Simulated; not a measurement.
# C3Al6N2, PBE: a self-consistent calculation at fixed positions

Program: an electronic-structure code (development build), plane waves with its own PAW datasets. The cell is strained, with displaced atoms. It was generated, and needn't be a real material.

## Input

Lengths are in Å, energies in eV and positions fractional. Keys for the starting density, mixing and convergence are left out.

```yaml
crystal:
  lattice:
    - [1.683503, 2.865331, -0.037073]
    - [-1.557289, 2.792461, 0.056153]
    - [-0.42506, -1.840674, 13.121971]
  atoms:
    - { symbol: C, position: [0.991395, 0.018121, 0.995553] }
    - { symbol: Al, position: [0.807633, 0.821234, 0.423244] }
    - { symbol: Al, position: [0.22751, 0.181144, 0.575067] }
    - { symbol: Al, position: [0.69897, 0.663141, 0.068574] }
    - { symbol: Al, position: [0.24544, 0.329077, 0.925575] }
    - { symbol: C, position: [0.12606, 0.123495, 0.401717] }
    - { symbol: C, position: [0.854154, 0.864727, 0.594932] }
    - { symbol: Al, position: [0.060137, 0.14114, 0.248934] }
    - { symbol: Al, position: [0.933869, 0.900682, 0.749346] }
    - { symbol: "N", position: [0.727577, 0.720477, 0.219928] }
    - { symbol: "N", position: [0.261457, 0.248412, 0.782165] }
kpoints:
  mp_grid: { grid: [6, 6, 2], shift: [0.0, 0.0, 0.0] }
magnetization:
  spin_polarized: false
scf:
  occupations: { method: fermi_dirac }
  lower_state_search: "off"
hamiltonian:
  pseudopotentials: { kind: paw }
  xc: pbe
basis:
  ecutwfc: 420
```

## Result

- Free energy: -4748.5548 eV per cell, -431.6868 eV per atom (its zero depends on the PAW datasets)
- Energy extrapolated to zero smearing: -4748.5316 eV per cell
- Valence electrons: 40
- k-points at the start of the run: 40
- Spin: not polarised

Electrons near each atom are the smooth valence density's integral over a sphere (radii in Å: C 1.06, Al 1.40, N 1.02). The spheres may overlap, only waves up to 11 Å⁻¹ are summed, and the values aren't ionic charges.

| Atom | Electrons |
|---|---|
| C 1 | 4.01 |
| Al 2 | 3.26 |
| Al 3 | 3.29 |
| Al 4 | 2.78 |
| Al 5 | 3.00 |
| C 6 | 4.17 |
| C 7 | 4.17 |
| Al 8 | 3.47 |
| Al 9 | 3.15 |
| N 10 | 5.11 |
| N 11 | 5.10 |

Long-wave Fourier components of the smooth valence density, as its integral over the cell times exp(-iG·r), in electrons:

| h k l | d, Å | Re | Im |
|---|---|---|---|
| 0 0 1 | 13.111 | -0.68 | 0.09 |
| 0 0 2 | 6.556 | -1.47 | 0.46 |
| 0 0 3 | 4.370 | 0.51 | 0.47 |
| 0 0 4 | 3.278 | 4.23 | 0.00 |
| 1 0 -1 | 2.853 | -5.62 | -0.27 |
| 1 0 0 | 2.846 | 5.68 | 0.28 |
| 1 1 -1 | 2.818 | 6.10 | -0.11 |
| 1 1 0 | 2.801 | -5.49 | -1.19 |
| 0 1 0 | 2.758 | 5.29 | -0.29 |
| 1 0 -2 | 2.732 | -2.44 | -0.37 |
| 1 0 1 | 2.715 | 4.04 | 0.00 |
| 1 1 -2 | 2.710 | 3.82 | 0.32 |
| 0 1 -1 | 2.708 | -5.44 | -1.13 |
| 0 1 1 | 2.690 | 3.45 | 0.23 |

This state isn't known to be the ground state.
